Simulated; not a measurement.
# As6Ca2, a composed functional: a self-consistent calculation at fixed positions

Program: an electronic-structure code (development build), plane waves with its own PAW datasets. The cell is a crystal's, with a point defect. It was generated, and needn't be a real material.

## Input

Lengths are in Å, energies in eV and positions fractional. Keys for the starting density, mixing and convergence are left out.

```yaml
crystal:
  lattice:
    - [5.601334, -0.065928, -0.074332]
    - [1.314681, 5.569897, -0.008375]
    - [0.860783, 1.786016, 5.497681]
  atoms:
    - { symbol: As, position: [0.284212, 0.380143, 0.354605] }
    - { symbol: Ca, position: [0.701673, 0.631856, 0.653806] }
    - { symbol: As, position: [0.016944, 0.214076, 0.991054] }
    - { symbol: As, position: [0.960424, 0.803316, 0.065463] }
    - { symbol: As, position: [0.110105, 0.866644, 0.548519] }
    - { symbol: As, position: [0.823986, 0.229614, 0.449951] }
    - { symbol: Ca, position: [0.4301, 0.187653, 0.901494] }
    - { symbol: As, position: [0.628831, 0.777241, 0.081351] }
kpoints:
  mp_grid: { grid: [2, 2, 2], shift: [0, 0, 0] }
magnetization:
  spin_polarized: false
scf:
  occupations: { method: fermi_dirac }
hamiltonian:
  pseudopotentials: { kind: paw }
  xc:
    exchange: pbe
    correlation: pbe
    exx: { coeff: 0.438, omega: 0.192 }
basis:
  ecutwfc: 420
```

## Result

The hybrid ran on the mesh above. Its free energy and density were then corrected to a 4×4×3 mesh, by adding the change that a PBE run showed between the two meshes.

- Free energy: -32780.7680 eV per cell, -4097.5960 eV per atom (its zero depends on the PAW datasets)
- Valence electrons: 110
- k-points at the start of the run: 8
- Spin: not polarised

Electrons near each atom are the smooth valence density's integral over a sphere (radii in Å: As 1.40, Ca 1.40). The spheres may overlap, only waves up to 11 Å⁻¹ are summed, and the values aren't ionic charges.

| Atom | Electrons |
|---|---|
| As 1 | 13.69 |
| Ca 2 | 8.48 |
| As 3 | 14.30 |
| As 4 | 14.84 |
| As 5 | 14.09 |
| As 6 | 14.11 |
| Ca 7 | 8.95 |
| As 8 | 15.12 |

Long-wave Fourier components of the smooth valence density, as its integral over the cell times exp(-iG·r), in electrons:

| h k l | d, Å | Re | Im |
|---|---|---|---|
| 0 0 1 | 5.506 | 5.67 | -10.1 |
| 1 0 0 | 5.456 | 20.1 | 6.08 |
| 0 1 0 | 5.307 | 8.02 | -1.19 |
| 0 1 1 | 4.604 | 7.24 | 12.8 |
| 1 1 0 | 4.219 | 0.55 | -0.05 |
| 1 0 1 | 4.006 | -2.98 | 5.03 |
| 1 1 1 | 3.966 | -15.9 | -0.21 |
| 1 0 -1 | 3.757 | 0.68 | 8.61 |
| 1 -1 0 | 3.492 | 22.3 | 2.51 |
| 0 1 -1 | 3.337 | 10.2 | 4.13 |
| 1 -1 -1 | 3.195 | -1.14 | 11.5 |
| 1 1 -1 | 2.952 | -31.1 | -6.66 |
| 0 1 2 | 2.830 | 55.3 | -9.20 |
| 0 0 2 | 2.753 | 33.9 | -4.80 |

This state isn't known to be the ground state.
